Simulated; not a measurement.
# Mo2Sb2, r2SCAN: a self-consistent calculation at fixed positions

Program: an electronic-structure code (development build), plane waves with its own PAW datasets. The cell is a known structure type with other elements put in, at an estimated volume. It was generated, and needn't be a real material.

## Input

Lengths are in Å, energies in eV and positions fractional. Keys for the starting density, mixing and convergence are left out.

```yaml
crystal:
  lattice:
    - [5.71228189, 2.85614095, 2.85614095]
    - [2.85614095, 5.71228189, 2.85614095]
    - [2.85614095, 2.85614095, 5.71228189]
  atoms:
    - { symbol: Mo, position: [0.0, 0.0, 0.0], spin: 3.0 }
    - { symbol: Mo, position: [0.5, 0.5, 0.5], spin: 3.0 }
    - { symbol: Sb, position: [0.25, 0.25, 0.25] }
    - { symbol: Sb, position: [0.75, 0.75, 0.75] }
kpoints:
  mp_grid: { grid: [5, 5, 5], shift: [0.5, 0.5, 0.5] }
magnetization:
  spin_polarized: true
scf:
  occupations: { method: gaussian, width: 0.0592 }
hamiltonian:
  pseudopotentials: { kind: paw }
  xc: r2scan
basis:
  ecutwfc: 500
```

## Result

- Free energy: -22931.0100 eV per cell, -5732.7525 eV per atom (its zero depends on the PAW datasets)
- Energy extrapolated to zero smearing: -22931.0087 eV per cell
- Valence electrons: 58
- k-points at the start of the run: 19
- Spin: collinear
- Total spin moment of the cell: about 5.5 μB

Electrons near each atom are the smooth valence density's integral over a sphere (radii in Å: Mo 1.40, Sb 1.40). The spheres may overlap, only waves up to 11 Å⁻¹ are summed, and the values aren't ionic charges. The spin moments are the program's own, from other spheres that don't overlap.

| Atom | Electrons | Spin moment, μB |
|---|---|---|
| Mo 1 | 12.43 | 2.42 |
| Mo 2 | 12.43 | 2.42 |
| Sb 3 | 13.30 | -0.10 |
| Sb 4 | 13.30 | -0.10 |

Long-wave Fourier components of the smooth valence density, as its integral over the cell times exp(-iG·r), in electrons:

| h k l | d, Å | Re | Im |
|---|---|---|---|
| 2 2 2 | 3.298 | -2.28 | 0.00 |
| 0 1 1 | 3.298 | -2.28 | 0.00 |
| 1 1 0 | 3.298 | -2.28 | 0.00 |
| 1 0 1 | 3.298 | -2.28 | 0.00 |
| 1 1 2 | 2.856 | 31.6 | 0.00 |
| 1 2 1 | 2.856 | 31.6 | 0.00 |
| 2 1 1 | 2.856 | 31.6 | 0.00 |
| 2 3 3 | 2.020 | 20.8 | 0.00 |
| 3 2 3 | 2.020 | 20.8 | 0.00 |
| 3 3 2 | 2.020 | 20.8 | 0.00 |
| 0 1 -1 | 2.020 | 20.8 | 0.00 |
| 1 0 -1 | 2.020 | 20.8 | 0.00 |
| 1 -1 0 | 2.020 | 20.8 | 0.00 |
| 3 3 4 | 1.722 | -3.10 | 0.00 |

This state isn't known to be the ground state.
